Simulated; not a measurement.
# Yb2Ge4Al4, r2SCAN: a self-consistent calculation at fixed positions

Program: an electronic-structure code (development build), plane waves with its own PAW datasets. The cell is strained, with displaced atoms. It was generated, and needn't be a real material.

## Input

Lengths are in Å, energies in eV and positions fractional. Keys for the starting density, mixing and convergence are left out.

```yaml
crystal:
  lattice:
    - [6.232451, 3.68394, 0.021749]
    - [-2.048263, 3.633328, -0.054366]
    - [0.06425, -0.068886, 6.680434]
  atoms:
    - { symbol: Yb, position: [0.004187, 0.007641, 0.998764] }
    - { symbol: Yb, position: [0.494715, 0.489057, 0.996679] }
    - { symbol: Ge, position: [0.169945, 0.509961, 0.742047] }
    - { symbol: Ge, position: [0.666778, 0.002814, 0.749317] }
    - { symbol: Ge, position: [0.3363, 0.002018, 0.255991] }
    - { symbol: Ge, position: [0.828975, 0.501474, 0.254339] }
    - { symbol: Al, position: [0.171676, 0.485714, 0.369854] }
    - { symbol: Al, position: [0.668621, 0.991442, 0.36151] }
    - { symbol: Al, position: [0.33817, 0.003009, 0.629015] }
    - { symbol: Al, position: [0.834759, 0.498566, 0.635565] }
kpoints:
  mp_grid: { grid: [3, 4, 3], shift: [0.0, 0.5, 0.0] }
magnetization:
  spin_polarized: false
scf:
  occupations: { method: methfessel_paxton, width: 0.0972 }
  lower_state_search: standard
hamiltonian:
  pseudopotentials: { kind: paw }
  xc: r2scan
basis:
  ecutwfc: 500
```

## Result

- Free energy: -46989.7602 eV per cell, -4698.9760 eV per atom (its zero depends on the PAW datasets)
- Energy extrapolated to zero smearing: -46989.7776 eV per cell
- Valence electrons: 116
- k-points at the start of the run: 18
- Spin: not polarised

Electrons near each atom are the smooth valence density's integral over a sphere (radii in Å: Yb 1.40, Ge 1.40, Al 1.40). The spheres may overlap, only waves up to 11 Å⁻¹ are summed, and the values aren't ionic charges.

| Atom | Electrons |
|---|---|
| Yb 1 | 22.07 |
| Yb 2 | 22.08 |
| Ge 3 | 13.35 |
| Ge 4 | 13.31 |
| Ge 5 | 13.36 |
| Ge 6 | 13.31 |
| Al 7 | 2.23 |
| Al 8 | 2.23 |
| Al 9 | 2.25 |
| Al 10 | 2.20 |

Long-wave Fourier components of the smooth valence density, as its integral over the cell times exp(-iG·r), in electrons:

| h k l | d, Å | Re | Im |
|---|---|---|---|
| 1 0 0 | 7.238 | -0.83 | -1.14 |
| 0 0 1 | 6.679 | 36.4 | 0.59 |
| 1 0 1 | 4.925 | 0.24 | -0.49 |
| 1 0 -1 | 4.892 | -0.54 | -0.58 |
| 0 1 0 | 4.169 | 0.04 | -1.87 |
| 1 1 0 | 3.645 | 13.5 | 1.08 |
| 2 0 0 | 3.619 | 12.3 | 0.45 |
| 1 -1 0 | 3.581 | 12.7 | -0.66 |
| 0 1 -1 | 3.580 | 0.90 | -1.85 |
| 0 1 1 | 3.494 | -0.08 | -2.34 |
| 0 0 2 | 3.339 | -6.72 | 1.22 |
| 1 1 -1 | 3.227 | 69.8 | -0.98 |
| 1 -1 1 | 3.191 | 2.22 | -0.53 |
| 2 0 1 | 3.191 | 68.5 | 0.42 |

This state isn't known to be the ground state.
